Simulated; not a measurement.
# Ni2Sb2, r2SCAN: a self-consistent calculation at fixed positions

Program: an electronic-structure code (development build), plane waves with its own PAW datasets. The cell is a known structure type with other elements put in, at an estimated volume. It was generated, and needn't be a real material.

## Input

Lengths are in Å, energies in eV and positions fractional. Keys for the starting density, mixing and convergence are left out.

```yaml
crystal:
  lattice:
    - [4.08325243, 0.0, 0.0]
    - [-2.04162672, 3.53620111, 0.0]
    - [0.0, 0.0, 5.67954924]
  atoms:
    - { symbol: Ni, position: [0.0, 0.0, 0.0], spin: 2.0 }
    - { symbol: Ni, position: [0.0, 0.0, 0.5], spin: 2.0 }
    - { symbol: Sb, position: [0.3333, 0.6667, 0.25] }
    - { symbol: Sb, position: [0.6666, 0.3333, 0.75] }
kpoints:
  mp_grid: { grid: [5, 5, 3], shift: [0.0, 0.0, 0.0] }
magnetization:
  spin_polarized: true
scf:
  occupations: { method: fermi_dirac }
hamiltonian:
  pseudopotentials: { kind: paw }
  xc: r2scan
basis:
  ecutwfc: 500
```

## Result

- Free energy: -24689.1160 eV per cell, -6172.2790 eV per atom (its zero depends on the PAW datasets)
- Energy extrapolated to zero smearing: -24689.0703 eV per cell
- Valence electrons: 66
- k-points at the start of the run: 18
- Spin: collinear, with every site's spin moment under 0.01 μB

Electrons near each atom are the smooth valence density's integral over a sphere (radii in Å: Ni 1.38, Sb 1.40). The spheres may overlap, only waves up to 11 Å⁻¹ are summed, and the values aren't ionic charges.

| Atom | Electrons |
|---|---|
| Ni 1 | 17.47 |
| Ni 2 | 17.47 |
| Sb 3 | 13.00 |
| Sb 4 | 13.00 |

Long-wave Fourier components of the smooth valence density, as its integral over the cell times exp(-iG·r), in electrons:

| h k l | d, Å | Re | Im |
|---|---|---|---|
| 0 1 0 | 3.536 | 19.2 | 0.00 |
| 1 -1 0 | 3.536 | 19.2 | 0.00 |
| 1 0 0 | 3.536 | 19.2 | 0.00 |
| 0 1 1 | 3.002 | 15.3 | 0.00 |
| 0 1 -1 | 3.002 | -15.3 | 0.00 |
| 1 0 1 | 3.002 | -15.3 | 0.00 |
| 1 0 -1 | 3.002 | 15.3 | 0.00 |
| 1 -1 1 | 3.002 | 15.3 | 0.00 |
| 1 -1 -1 | 3.002 | -15.3 | 0.00 |
| 0 0 2 | 2.840 | 9.64 | 0.00 |
| 0 1 2 | 2.214 | 29.3 | 0.00 |
| 0 1 -2 | 2.214 | 29.3 | 0.00 |
| 1 0 2 | 2.214 | 29.3 | 0.00 |
| 1 0 -2 | 2.214 | 29.3 | 0.00 |

This state isn't known to be the ground state.
